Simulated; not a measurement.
# Sr2CoMoO6, PBE: a self-consistent calculation at fixed positions

Program: an electronic-structure code (development build), plane waves with its own PAW datasets. The cell is a known structure type with other elements put in, then strained and with its atoms displaced. It was generated, and needn't be a real material.

## Input

Lengths are in Å, energies in eV and positions fractional. Keys for the starting density, mixing and convergence are left out.

```yaml
crystal:
  lattice:
    - [-0.091182, 3.911597, 3.972965]
    - [3.841724, 0.032068, 3.849714]
    - [3.892141, 3.838763, -0.018349]
  atoms:
    - { symbol: Sr, position: [0.277142, 0.211918, 0.260484] }
    - { symbol: Sr, position: [0.748147, 0.747338, 0.765693] }
    - { symbol: Co, position: [0.522498, 0.477294, 0.519446] }
    - { symbol: Mo, position: [0.991042, 0.986513, 0.981702] }
    - { symbol: O, position: [0.762362, 0.222585, 0.265713] }
    - { symbol: O, position: [0.210309, 0.777354, 0.226463] }
    - { symbol: O, position: [0.250334, 0.711291, 0.787334] }
    - { symbol: O, position: [0.752318, 0.263021, 0.752601] }
    - { symbol: O, position: [0.245386, 0.249078, 0.757333] }
    - { symbol: O, position: [0.750232, 0.761211, 0.248865] }
kpoints:
  mp_grid: { grid: [4, 4, 4], shift: [0.0, 0.0, 0.0] }
magnetization:
  spin_polarized: false
scf:
  occupations: { method: fermi_dirac }
  lower_state_search: "off"
hamiltonian:
  pseudopotentials: { kind: paw }
  xc: pbe
basis:
  ecutwfc: 420
```

## Result

- Free energy: -20580.7130 eV per cell, -2058.0713 eV per atom (its zero depends on the PAW datasets)
- Energy extrapolated to zero smearing: -20580.6387 eV per cell
- Valence electrons: 87
- k-points at the start of the run: 36
- Spin: not polarised

Electrons near each atom are the smooth valence density's integral over a sphere (radii in Å: Sr 1.40, Co 1.39, Mo 1.40, O 0.95). The spheres may overlap, only waves up to 11 Å⁻¹ are summed, and the values aren't ionic charges.

| Atom | Electrons |
|---|---|
| Sr 1 | 8.06 |
| Sr 2 | 8.06 |
| Co 3 | 17.39 |
| Mo 4 | 14.29 |
| O 5 | 5.70 |
| O 6 | 5.78 |
| O 7 | 5.77 |
| O 8 | 5.85 |
| O 9 | 5.69 |
| O 10 | 5.79 |

Long-wave Fourier components of the smooth valence density, as the integral over the cell of the density times exp(-iG·r), in electrons:

| h k l | d, Å | Re | Im |
|---|---|---|---|
| 1 0 0 | 4.610 | -3.40 | 2.85 |
| 0 0 1 | 4.496 | -2.18 | 2.76 |
| 1 1 1 | 4.470 | -3.03 | 4.24 |
| 0 1 0 | 4.421 | -2.24 | -1.22 |
| 1 1 0 | 3.917 | 21.2 | 2.57 |
| 0 1 1 | 3.910 | 21.3 | 0.03 |
| 1 0 1 | 3.858 | 21.2 | -4.06 |
| 1 0 -1 | 2.819 | 19.1 | -1.57 |
| 2 1 1 | 2.786 | 18.5 | -3.50 |
| 1 -1 0 | 2.760 | 18.5 | -4.81 |
| 1 1 2 | 2.733 | 18.0 | -1.42 |
| 1 2 1 | 2.719 | 18.0 | 1.57 |
| 0 1 -1 | 2.713 | 17.3 | 9.38 |
| 2 1 0 | 2.402 | -2.82 | 2.98 |

This state isn't known to be the ground state. Spin polarisation was switched off, and a magnetic state may lie much lower.
